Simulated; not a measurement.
# Cu2Sc2O4, PBE: a self-consistent calculation at fixed positions

Program: an electronic-structure code (development build), plane waves with its own PAW datasets. The cell is strained, with displaced atoms. It was generated, and needn't be a real material.

## Input

Lengths are in Å, energies in eV and positions fractional. Keys for the starting density, mixing and convergence are left out.

```yaml
crystal:
  lattice:
    - [1.635712, 2.817117, 0.006879]
    - [-1.638196, 2.818551, 0.01556]
    - [-0.030674, 0.045776, 11.47354]
  atoms:
    - { symbol: Cu, position: [0.321493, 0.346262, 0.248808] }
    - { symbol: Cu, position: [0.657104, 0.664726, 0.750503] }
    - { symbol: Sc, position: [0.990661, 0.001029, 0.001924] }
    - { symbol: Sc, position: [0.000879, 0.991638, 0.496481] }
    - { symbol: O, position: [0.334139, 0.342512, 0.091258] }
    - { symbol: O, position: [0.641936, 0.675692, 0.590075] }
    - { symbol: O, position: [0.323221, 0.338409, 0.412085] }
    - { symbol: O, position: [0.666741, 0.670354, 0.907569] }
kpoints:
  mp_grid: { grid: [6, 6, 2], shift: [0.5, 0.5, 0.0] }
magnetization:
  spin_polarized: false
scf:
  occupations: { method: fermi_dirac }
  lower_state_search: "off"
hamiltonian:
  pseudopotentials: { kind: paw }
  xc: pbe
basis:
  ecutwfc: 420
```

## Result

- Free energy: -19800.6663 eV per cell, -2475.0833 eV per atom (its zero depends on the PAW datasets)
- Energy extrapolated to zero smearing: -19800.6663 eV per cell
- Valence electrons: 84
- k-points at the start of the run: 36
- Spin: not polarised

Electrons near each atom are the smooth valence density's integral over a sphere (radii in Å: Cu 1.40, Sc 1.40, O 0.95). The spheres may overlap, only waves up to 11 Å⁻¹ are summed, and the values aren't ionic charges.

| Atom | Electrons |
|---|---|
| Cu 1 | 18.95 |
| Cu 2 | 19.02 |
| Sc 3 | 9.82 |
| Sc 4 | 9.88 |
| O 5 | 5.77 |
| O 6 | 5.74 |
| O 7 | 5.76 |
| O 8 | 5.75 |

Long-wave Fourier components of the smooth valence density, as its integral over the cell times exp(-iG·r), in electrons:

| h k l | d, Å | Re | Im |
|---|---|---|---|
| 0 0 1 | 11.473 | 0.08 | -0.23 |
| 0 0 2 | 5.737 | -7.38 | -0.01 |
| 0 0 3 | 3.824 | -1.05 | -0.79 |
| 0 0 4 | 2.868 | 29.5 | 0.55 |
| 0 1 0 | 2.832 | -12.0 | 1.17 |
| 1 0 0 | 2.830 | -11.0 | -1.13 |
| 1 1 0 | 2.818 | -9.48 | 0.09 |
| 0 1 1 | 2.755 | -31.5 | 0.53 |
| 1 0 -1 | 2.748 | 32.1 | 3.03 |
| 1 0 1 | 2.747 | -31.7 | -1.50 |
| 0 1 -1 | 2.744 | 31.0 | -1.30 |
| 1 1 1 | 2.741 | 32.4 | 1.09 |
| 1 1 -1 | 2.731 | -32.6 | -0.21 |
| 0 1 2 | 2.548 | 21.6 | -0.07 |

This state isn't known to be the ground state.
